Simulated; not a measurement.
# YBaTi2O5, PBE +U: a self-consistent calculation at fixed positions

Program: an electronic-structure code (development build), plane waves with its own PAW datasets. The cell is a known structure type with other elements put in, at an estimated volume. It was generated, and needn't be a real material.

## Input

Lengths are in Å, energies in eV and positions fractional. Keys for the starting density, mixing and convergence are left out.

```yaml
crystal:
  lattice:
    - [4.004497, 0.0, 0.0]
    - [0.0, 3.984278, 0.0]
    - [0.0, 0.0, 7.702137]
  atoms:
    - { symbol: "Y", position: [0.0, 0.0, 0.5] }
    - { symbol: Ba, position: [0.0, 0.0, 0.0] }
    - { symbol: Ti, position: [0.5, 0.5, 0.26399] }
    - { symbol: Ti, position: [0.5, 0.5, 0.73601] }
    - { symbol: O, position: [0.5, 0.5, 0.0] }
    - { symbol: O, position: [0.5, 0.0, 0.3137] }
    - { symbol: O, position: [0.5, 0.0, 0.6863] }
    - { symbol: O, position: [0.0, 0.5, 0.3127] }
    - { symbol: O, position: [0.0, 0.5, 0.6873] }
kpoints:
  mp_grid: { grid: [5, 5, 3], shift: [0.0, 0.5, 0.0] }
magnetization:
  spin_polarized: true
scf:
  occupations: { method: fermi_dirac }
hamiltonian:
  pseudopotentials: { kind: paw }
  xc: pbe
  hubbard:
    projectors: all-electron-ortho-atomic
    sites: [{ species: Ti, l: d, u: 6.53, j: 0.53 }]
    double_counting: amf
basis:
  ecutwfc: 420
```

## Result

- Free energy: -17650.9586 eV per cell, -1961.2176 eV per atom (its zero depends on the PAW datasets)
- Energy extrapolated to zero smearing: -17650.9494 eV per cell
- Valence electrons: 75
- k-points at the start of the run: 38 (the crystal's symmetry wasn't imposed)
- Spin: collinear
- Total spin moment of the cell: about 1.0 μB

Electrons near each atom are the smooth valence density's integral over a sphere (radii in Å: Y 1.40, Ba 1.40, Ti 1.40, O 0.95). The spheres may overlap, only waves up to 11 Å⁻¹ are summed, and the values aren't ionic charges. The spin moments are the program's own, from other spheres that don't overlap.

| Atom | Electrons | Spin moment, μB |
|---|---|---|
| Y 1 | 8.83 | -0.02 |
| Ba 2 | 7.39 | 0.01 |
| Ti 3 | 11.51 | 0.36 |
| Ti 4 | 11.51 | 0.36 |
| O 5 | 5.70 | 0.08 |
| O 6 | 5.72 | 0.04 |
| O 7 | 5.72 | 0.04 |
| O 8 | 5.72 | 0.04 |
| O 9 | 5.72 | 0.04 |

Long-wave Fourier components of the smooth valence density, as its integral over the cell times exp(-iG·r), in electrons:

| h k l | d, Å | Re | Im |
|---|---|---|---|
| 0 0 1 | 7.702 | -6.37 | 0.00 |
| 1 0 0 | 4.005 | -10.7 | 0.00 |
| 0 1 0 | 3.984 | -10.8 | 0.00 |
| 0 0 2 | 3.851 | -14.5 | 0.00 |
| 1 0 1 | 3.553 | -5.22 | 0.00 |
| 1 0 -1 | 3.553 | -5.22 | 0.00 |
| 0 1 1 | 3.539 | -5.33 | 0.00 |
| 0 1 -1 | 3.539 | -5.33 | 0.00 |
| 1 1 0 | 2.824 | 8.81 | 0.00 |
| 1 -1 0 | 2.824 | 8.81 | 0.00 |
| 1 0 2 | 2.776 | 16.9 | 0.00 |
| 1 0 -2 | 2.776 | 16.9 | 0.00 |
| 0 1 2 | 2.769 | 17.0 | 0.00 |
| 0 1 -2 | 2.769 | 17.0 | 0.00 |

This state isn't known to be the ground state.
